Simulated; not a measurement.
# Rh2BaSi2, r2SCAN: a self-consistent calculation at fixed positions

Program: an electronic-structure code (development build), plane waves with its own PAW datasets. The cell is a known structure type with other elements put in, then strained and with its atoms displaced. It was generated, and needn't be a real material.

## Input

Lengths are in Å, energies in eV and positions fractional. Keys for the starting density, mixing and convergence are left out.

```yaml
crystal:
  lattice:
    - [0.038508, 4.178832, -0.033347]
    - [4.199903, 0.038508, 0.02409]
    - [2.084594, 2.156582, -5.861298]
  atoms:
    - { symbol: Rh, position: [0.734391, 0.253951, 0.502613] }
    - { symbol: Rh, position: [0.258655, 0.758038, 0.50603] }
    - { symbol: Ba, position: [0.990124, 0.006174, 0.991416] }
    - { symbol: Si, position: [0.321663, 0.314444, 0.366483] }
    - { symbol: Si, position: [0.700881, 0.700905, 0.626483] }
kpoints:
  mp_grid: { grid: [5, 5, 3], shift: [0.0, 0.5, 0.5] }
magnetization:
  spin_polarized: false
scf:
  occupations: { method: methfessel_paxton, width: 0.0171 }
  lower_state_search: "off"
hamiltonian:
  pseudopotentials: { kind: paw }
  xc: r2scan
basis:
  ecutwfc: 500
```

## Result

- Free energy: -20076.2443 eV per cell, -4015.2489 eV per atom (its zero depends on the PAW datasets)
- Energy extrapolated to zero smearing: -20076.2443 eV per cell
- Valence electrons: 52
- k-points at the start of the run: 38
- Spin: not polarised

Electrons near each atom are the smooth valence density's integral over a sphere (radii in Å: Rh 1.40, Ba 1.40, Si 1.40). The spheres may overlap, only waves up to 11 Å⁻¹ are summed, and the values aren't ionic charges.

| Atom | Electrons |
|---|---|
| Rh 1 | 16.92 |
| Rh 2 | 16.92 |
| Ba 3 | 7.37 |
| Si 4 | 4.23 |
| Si 5 | 4.37 |

Long-wave Fourier components of the smooth valence density, as its integral over the cell times exp(-iG·r), in electrons:

| h k l | d, Å | Re | Im |
|---|---|---|---|
| 0 0 1 | 5.856 | -26.7 | 1.11 |
| 0 1 0 | 3.968 | 4.08 | -0.14 |
| 1 0 1 | 3.955 | 5.68 | 0.67 |
| 0 1 1 | 3.938 | 2.72 | 0.16 |
| 1 0 0 | 3.915 | 1.62 | 0.38 |
| 1 1 1 | 2.990 | -15.8 | 0.95 |
| 1 -1 0 | 2.935 | -15.8 | -1.00 |
| 0 0 2 | 2.928 | 23.9 | -0.82 |
| 0 1 -1 | 2.876 | 4.75 | -0.41 |
| 1 0 2 | 2.876 | 2.80 | 0.54 |
| 0 1 2 | 2.842 | 5.44 | 0.14 |
| 1 0 -1 | 2.829 | 5.98 | -0.07 |
| 1 1 2 | 2.666 | 20.9 | -0.91 |
| 1 1 0 | 2.659 | 20.8 | -0.10 |

This state isn't known to be the ground state.
